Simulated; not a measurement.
# ZnF6Sn, PBE: a self-consistent calculation at fixed positions

Program: an electronic-structure code (development build), plane waves with its own PAW datasets. The cell is strained, with displaced atoms. It was generated, and needn't be a real material.

## Input

Lengths are in Å, energies in eV and positions fractional. Keys for the starting density, mixing and convergence are left out.

```yaml
crystal:
  lattice:
    - [5.229915, -0.022497, 0.001016]
    - [-2.63444, 4.511961, 0.008869]
    - [-2.620556, 1.521035, 4.614175]
  atoms:
    - { symbol: Zn, position: [0.553103, 0.524504, 0.522385] }
    - { symbol: F, position: [0.466663, 0.962546, 0.248743] }
    - { symbol: F, position: [0.989521, 0.162795, 0.258035] }
    - { symbol: F, position: [0.819499, 0.581353, 0.272785] }
    - { symbol: F, position: [0.550501, 0.032192, 0.729429] }
    - { symbol: F, position: [0.943945, 0.71684, 0.780212] }
    - { symbol: F, position: [0.238287, 0.428496, 0.744998] }
    - { symbol: Sn, position: [0.991692, 0.003147, 0.95268] }
kpoints:
  mp_grid: { grid: [4, 4, 4], shift: [0.5, 0.0, 0.0] }
magnetization:
  spin_polarized: false
scf:
  occupations: { method: fermi_dirac }
  lower_state_search: "off"
hamiltonian:
  pseudopotentials: { kind: paw }
  xc: pbe
basis:
  ecutwfc: 420
```

## Result

- Free energy: -14193.6656 eV per cell, -1774.2082 eV per atom (its zero depends on the PAW datasets)
- Energy extrapolated to zero smearing: -14193.6656 eV per cell
- Valence electrons: 68
- k-points at the start of the run: 32
- Spin: not polarised

Electrons near each atom are the smooth valence density's integral over a sphere (radii in Å: Zn 1.40, F 0.96, Sn 1.40). The spheres may overlap, only waves up to 11 Å⁻¹ are summed, and the values aren't ionic charges.

| Atom | Electrons |
|---|---|
| Zn 1 | 10.94 |
| F 2 | 6.63 |
| F 3 | 6.62 |
| F 4 | 6.65 |
| F 5 | 6.65 |
| F 6 | 6.73 |
| F 7 | 6.68 |
| Sn 8 | 12.24 |

Long-wave Fourier components of the smooth valence density, as the integral over the cell of the density times exp(-iG·r), in electrons:

| h k l | d, Å | Re | Im |
|---|---|---|---|
| 0 0 1 | 4.612 | -0.80 | 4.10 |
| 1 -1 -1 | 4.315 | 1.74 | -2.56 |
| 1 0 0 | 4.287 | 4.07 | 6.33 |
| 0 1 0 | 4.275 | 3.65 | 2.59 |
| 1 -1 0 | 3.792 | 12.6 | -1.16 |
| 0 1 1 | 3.780 | 14.7 | -3.57 |
| 1 0 -1 | 3.771 | 12.4 | -2.07 |
| 1 -1 -2 | 2.753 | 15.8 | -5.20 |
| 1 0 1 | 2.747 | 20.7 | -3.48 |
| 0 1 -1 | 2.737 | 17.2 | 2.51 |
| 2 -1 -1 | 2.615 | 1.53 | -4.57 |
| 1 -2 -1 | 2.612 | 1.72 | 2.33 |
| 1 1 0 | 2.593 | -1.31 | -1.50 |
| 0 1 2 | 2.361 | -5.86 | 3.79 |

This state isn't known to be the ground state.
